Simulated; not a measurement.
# Sr2F2Bi2Be4, PBE: a self-consistent calculation at fixed positions

Program: an electronic-structure code (development build), plane waves with its own PAW datasets. The cell is a known structure type with other elements put in, at an estimated volume. It was generated, and needn't be a real material.

## Input

Lengths are in Å, energies in eV and positions fractional. Keys for the starting density, mixing and convergence are left out.

```yaml
crystal:
  lattice:
    - [3.738682, 0.0, 0.0]
    - [0.0, 3.738682, 0.0]
    - [0.0, 0.0, 12.661475]
  atoms:
    - { symbol: Sr, position: [0.25, 0.25, 0.1025] }
    - { symbol: Sr, position: [0.75, 0.75, 0.8975] }
    - { symbol: F, position: [0.75, 0.25, 0.0] }
    - { symbol: F, position: [0.25, 0.75, 0.0] }
    - { symbol: Bi, position: [0.25, 0.25, 0.6286] }
    - { symbol: Bi, position: [0.75, 0.75, 0.3714] }
    - { symbol: Be, position: [0.25, 0.25, 0.379] }
    - { symbol: Be, position: [0.75, 0.75, 0.621] }
    - { symbol: Be, position: [0.25, 0.25, 0.811] }
    - { symbol: Be, position: [0.75, 0.75, 0.189] }
kpoints:
  mp_grid: { grid: [5, 5, 2], shift: [0.0, 0.0, 0.5] }
magnetization:
  spin_polarized: false
scf:
  occupations: { method: fermi_dirac }
  lower_state_search: "off"
hamiltonian:
  pseudopotentials: { kind: paw }
  xc: pbe
basis:
  ecutwfc: 420
```

## Result

- Free energy: -33865.5789 eV per cell, -3386.5579 eV per atom (its zero depends on the PAW datasets)
- Energy extrapolated to zero smearing: -33865.4983 eV per cell
- Valence electrons: 72
- k-points at the start of the run: 6
- Spin: not polarised

Electrons near each atom are the smooth valence density's integral over a sphere (radii in Å: Sr 1.40, F 0.96, Bi 1.40, Be 1.31). The spheres may overlap, only waves up to 11 Å⁻¹ are summed, and the values aren't ionic charges.

| Atom | Electrons |
|---|---|
| Sr 1 | 8.34 |
| Sr 2 | 8.34 |
| F 3 | 6.81 |
| F 4 | 6.81 |
| Bi 5 | 13.01 |
| Bi 6 | 13.01 |
| Be 7 | 1.58 |
| Be 8 | 1.58 |
| Be 9 | 1.76 |
| Be 10 | 1.76 |

Long-wave Fourier components of the smooth valence density, as its integral over the cell times exp(-iG·r), in electrons:

| h k l | d, Å | Re | Im |
|---|---|---|---|
| 0 0 1 | 12.662 | 7.77 | 0.00 |
| 0 0 2 | 6.331 | 14.7 | 0.00 |
| 0 0 3 | 4.221 | 23.2 | 0.00 |
| 0 1 1 | 3.586 | 7.31 | 0.00 |
| 0 1 -1 | 3.586 | -7.31 | 0.00 |
| 1 0 1 | 3.586 | 7.31 | 0.00 |
| 1 0 -1 | 3.586 | -7.31 | 0.00 |
| 0 1 2 | 3.219 | -24.5 | 0.00 |
| 0 1 -2 | 3.219 | 24.5 | 0.00 |
| 1 0 2 | 3.219 | -24.5 | 0.00 |
| 1 0 -2 | 3.219 | 24.5 | 0.00 |
| 0 0 4 | 3.165 | -14.9 | 0.00 |
| 0 1 3 | 2.799 | 0.67 | 0.00 |
| 0 1 -3 | 2.799 | -0.67 | 0.00 |

This state isn't known to be the ground state.
